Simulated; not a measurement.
# Zr4Pd4Y2, a composed functional: a self-consistent calculation at fixed positions

Program: an electronic-structure code (development build), plane waves with its own PAW datasets. The cell is a slab in vacuum. It was generated, and needn't be a real material.

## Input

Lengths are in Å, energies in eV and positions fractional. Keys for the starting density, mixing and convergence are left out.

```yaml
crystal:
  lattice:
    - [3.417714, 0.0, 0.0]
    - [0.137257, 6.891626, 0.0]
    - [0.0, 0.0, 15.797737]
  atoms:
    - { symbol: Zr, position: [0.544145, 0.110972, 0.257079] }
    - { symbol: Zr, position: [0.505762, 0.33222, 0.040172] }
    - { symbol: Zr, position: [0.507003, 0.810982, 0.110322] }
    - { symbol: Zr, position: [0.558093, 0.611435, 0.333216] }
    - { symbol: Pd, position: [0.062308, 0.278873, 0.349565] }
    - { symbol: Pd, position: [0.03401, 0.091047, 0.124074] }
    - { symbol: Pd, position: [0.016326, 0.623089, 0.023999] }
    - { symbol: Pd, position: [0.051402, 0.833285, 0.246195] }
    - { symbol: "Y", position: [0.076203, 0.933127, 0.409665] }
    - { symbol: "Y", position: [0.060714, 0.479832, 0.193157] }
kpoints:
  mp_grid: { grid: [5, 3, 1], shift: [0.5, 0.5, 0.0] }
magnetization:
  spin_polarized: false
scf:
  occupations: { method: fermi_dirac }
  lower_state_search: "off"
hamiltonian:
  pseudopotentials: { kind: paw }
  xc: { exchange: { rpbe: 0.34, rpw86: 0.66 }, correlation: pbe }
basis:
  ecutwfc: 420
```

## Result

- Free energy: -52617.7267 eV per cell, -5261.7727 eV per atom (its zero depends on the PAW datasets)
- Energy extrapolated to zero smearing: -52617.5595 eV per cell
- Valence electrons: 142
- k-points at the start of the run: 8
- Spin: not polarised

Electrons near each atom are the smooth valence density's integral over a sphere (radii in Å: Zr 1.40, Pd 1.40, Y 1.40). The spheres may overlap, only waves up to 11 Å⁻¹ are summed, and the values aren't ionic charges.

| Atom | Electrons |
|---|---|
| Zr 1 | 10.50 |
| Zr 2 | 10.10 |
| Zr 3 | 10.43 |
| Zr 4 | 10.25 |
| Pd 5 | 17.62 |
| Pd 6 | 17.76 |
| Pd 7 | 17.54 |
| Pd 8 | 17.99 |
| Y 9 | 9.17 |
| Y 10 | 9.38 |

Long-wave Fourier components of the smooth valence density, as its integral over the cell times exp(-iG·r), in electrons:

| h k l | d, Å | Re | Im |
|---|---|---|---|
| 0 0 1 | 15.798 | 28.8 | -94.9 |
| 0 0 2 | 7.899 | -13.9 | -9.60 |
| 0 1 0 | 6.892 | 5.16 | 3.97 |
| 0 1 1 | 6.317 | -7.78 | -4.72 |
| 0 1 -1 | 6.317 | -8.68 | 18.8 |
| 0 0 3 | 5.266 | 23.3 | -16.7 |
| 0 1 2 | 5.193 | -8.87 | -5.64 |
| 0 1 -2 | 5.193 | -20.7 | 8.25 |
| 0 1 3 | 4.184 | -30.2 | -2.88 |
| 0 1 -3 | 4.184 | -15.0 | -2.77 |
| 0 0 4 | 3.949 | -2.93 | -20.6 |
| 0 2 0 | 3.446 | -8.82 | -5.72 |
| 0 1 4 | 3.427 | -15.7 | 28.9 |
| 0 1 -4 | 3.427 | -6.51 | 7.19 |

This state isn't known to be the ground state.
